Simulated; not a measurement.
# Cr2Cl6, PBE: a self-consistent calculation at fixed positions

Program: an electronic-structure code (development build), plane waves with its own PAW datasets. The cell is a known structure type with other elements put in, at an estimated volume. It was generated, and needn't be a real material.

## Input

Lengths are in Å, energies in eV and positions fractional. Keys for the starting density, mixing and convergence are left out.

```yaml
crystal:
  lattice:
    - [2.94947558, 5.10863373, 0.0]
    - [-2.94947558, 5.10863373, 0.0]
    - [0.0, -3.40575516, 5.56178923]
  atoms:
    - { symbol: Cr, position: [0.0, 0.0, 0.0], spin: 0.11, spin_axis: [0.0, -0.52222, 0.85281] }
    - { symbol: Cr, position: [0.5, 0.5, 0.5], spin: -0.11, spin_axis: [0.0, -0.52222, 0.85281] }
    - { symbol: Cl, position: [0.908, 0.592, 0.75] }
    - { symbol: Cl, position: [0.25, 0.908, 0.75] }
    - { symbol: Cl, position: [0.592, 0.25, 0.75] }
    - { symbol: Cl, position: [0.092, 0.408, 0.25] }
    - { symbol: Cl, position: [0.75, 0.092, 0.25] }
    - { symbol: Cl, position: [0.408, 0.75, 0.25] }
kpoints:
  mp_grid: { grid: [4, 4, 3], shift: [0.5, 0.5, 0.0] }
magnetization:
  noncollinear: true
  spin_orbit: false
scf:
  occupations: { method: gaussian, width: 0.013 }
hamiltonian:
  pseudopotentials: { kind: paw }
  xc: pbe
basis:
  ecutwfc: 420
```

## Result

- Free energy: -13240.4009 eV per cell, -1655.0501 eV per atom (its zero depends on the PAW datasets)
- Valence electrons: 70
- Spin: spinor wavefunctions
- Total spin moment of the cell: about (0.0, 3.1, -5.1) μB

Electrons near each atom are the smooth valence density's integral over a sphere (radii in Å: Cr 1.40, Cl 1.28). The spheres may overlap, only waves up to 11 Å⁻¹ are summed, and the values aren't ionic charges. The spin moments are the program's own, under a smooth weight round each atom that overlaps its neighbours', so an atom can show some of a neighbour's spin and they needn't add up to the total.

| Atom | Electrons | Spin moment (x, y, z), μB |
|---|---|---|
| Cr 1 | 13.19 | 0.00, 1.38, -2.25 |
| Cr 2 | 13.19 | 0.00, 1.38, -2.25 |
| Cl 3 | 6.23 | 0.00, 0.02, -0.03 |
| Cl 4 | 6.23 | 0.00, 0.02, -0.03 |
| Cl 5 | 6.23 | 0.00, 0.02, -0.03 |
| Cl 6 | 6.23 | 0.00, 0.02, -0.03 |
| Cl 7 | 6.23 | 0.00, 0.02, -0.03 |
| Cl 8 | 6.23 | 0.00, 0.02, -0.03 |

Long-wave Fourier components of the smooth valence density, as its integral over the cell times exp(-iG·r), in electrons:

| h k l | d, Å | Re | Im |
|---|---|---|---|
| 1 1 0 | 4.357 | 23.1 | 0.00 |
| 0 1 -1 | 4.357 | 23.1 | 0.00 |
| 1 0 -1 | 4.357 | 23.1 | 0.00 |
| 0 1 1 | 3.231 | 18.5 | 0.00 |
| 1 0 1 | 3.231 | 18.5 | 0.00 |
| 1 1 -2 | 3.231 | 18.5 | 0.00 |
| 1 2 -1 | 2.950 | 8.20 | 0.00 |
| 1 -1 0 | 2.950 | 8.20 | 0.00 |
| 2 1 -1 | 2.950 | 8.20 | 0.00 |
| 0 0 2 | 2.781 | -0.96 | 0.00 |
| 1 2 0 | 2.606 | 14.4 | 0.00 |
| 1 2 -2 | 2.606 | -14.4 | 0.00 |
| 1 -1 1 | 2.606 | 14.4 | 0.00 |
| 1 -1 -1 | 2.606 | -14.4 | 0.00 |

This state isn't known to be the ground state.
